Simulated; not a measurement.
# Ni2Cr4O8, PBE +U: a self-consistent calculation at fixed positions

Program: an electronic-structure code (development build), plane waves with its own PAW datasets. The cell matches entry 9012445 of the Crystallography Open Database, at 0.984 times its volume per atom.

## Input

Lengths are in Å, energies in eV and positions fractional. Keys for the starting density, mixing and convergence are left out.

```yaml
crystal:
  lattice:
    - [0.0, 4.12677846, 4.12677846]
    - [4.12677846, 0.0, 4.12677846]
    - [4.12677846, 4.12677846, 0.0]
  atoms:
    - { symbol: Ni, position: [0.0, 0.0, 0.0], spin: 2.0 }
    - { symbol: Ni, position: [0.25, 0.25, 0.25], spin: 2.0 }
    - { symbol: Cr, position: [0.625, 0.625, 0.625], spin: 3.0 }
    - { symbol: Cr, position: [0.125, 0.625, 0.625], spin: 3.0 }
    - { symbol: Cr, position: [0.625, 0.625, 0.125], spin: 3.0 }
    - { symbol: Cr, position: [0.625, 0.125, 0.625], spin: 3.0 }
    - { symbol: O, position: [0.385, 0.385, 0.385] }
    - { symbol: O, position: [0.405, 0.865, 0.865] }
    - { symbol: O, position: [0.385, 0.385, 0.845] }
    - { symbol: O, position: [0.865, 0.405, 0.865] }
    - { symbol: O, position: [0.845, 0.385, 0.385] }
    - { symbol: O, position: [0.865, 0.865, 0.865] }
    - { symbol: O, position: [0.385, 0.845, 0.385] }
    - { symbol: O, position: [0.865, 0.865, 0.405] }
kpoints:
  mp_grid: { grid: [4, 4, 4], shift: [0.0, 0.0, 0.0] }
magnetization:
  spin_polarized: true
scf:
  occupations: { method: fermi_dirac }
hamiltonian:
  pseudopotentials: { kind: paw }
  xc: pbe
  hubbard:
    projectors: all-electron-ortho-atomic
    sites:
      - { species: Cr, l: d, u_eff: 6.3 }
      - { species: Ni, l: d, u_eff: 4.17 }
      - { species: O, l: p, u_eff: 4.83 }
total_charge: 1
basis:
  ecutwfc: 420
```

## Result

- Free energy: -29713.2466 eV per cell, -2122.3748 eV per atom (its zero depends on the PAW datasets)
- Energy extrapolated to zero smearing: -29713.2012 eV per cell
- Valence electrons: 139
- k-points at the start of the run: 36 (the crystal's symmetry wasn't imposed)
- Spin: collinear
- Total spin moment of the cell: about 7.0 μB

Electrons near each atom are the smooth valence density's integral over a sphere (radii in Å: Ni 1.38, Cr 1.40, O 0.95). The spheres may overlap, only waves up to 11 Å⁻¹ are summed, and the values aren't ionic charges. The spin moments are the program's own, from other spheres that don't overlap.

| Atom | Electrons | Spin moment, μB |
|---|---|---|
| Ni 1 | 17.67 | -1.87 |
| Ni 2 | 17.67 | -1.87 |
| Cr 3 | 13.96 | 2.51 |
| Cr 4 | 13.96 | 2.51 |
| Cr 5 | 13.96 | 2.50 |
| Cr 6 | 13.96 | 2.51 |
| O 7 | 5.85 | -0.14 |
| O 8 | 5.85 | -0.14 |
| O 9 | 5.84 | -0.18 |
| O 10 | 5.85 | -0.14 |
| O 11 | 5.85 | -0.14 |
| O 12 | 5.85 | -0.14 |
| O 13 | 5.85 | -0.14 |
| O 14 | 5.84 | -0.18 |

Long-wave Fourier components of the smooth valence density, as its integral over the cell times exp(-iG·r), in electrons:

| h k l | d, Å | Re | Im |
|---|---|---|---|
| 0 0 1 | 4.765 | -3.49 | 3.49 |
| 0 1 0 | 4.765 | -3.45 | 3.45 |
| 1 0 0 | 4.765 | -3.45 | 3.45 |
| 1 1 1 | 4.765 | -3.45 | -3.45 |
| 0 1 1 | 4.127 | 0.00 | 0.07 |
| 1 0 1 | 4.127 | 0.00 | 0.07 |
| 1 1 0 | 4.127 | 0.00 | -0.07 |
| 0 1 -1 | 2.918 | 26.8 | 0.00 |
| 1 0 -1 | 2.918 | 26.8 | 0.00 |
| 1 1 2 | 2.918 | 26.8 | 0.00 |
| 1 2 1 | 2.918 | 26.8 | 0.00 |
| 1 -1 0 | 2.918 | 26.8 | 0.00 |
| 2 1 1 | 2.918 | 26.8 | 0.00 |
| 0 1 2 | 2.489 | 22.8 | 22.8 |

This state isn't known to be the ground state.
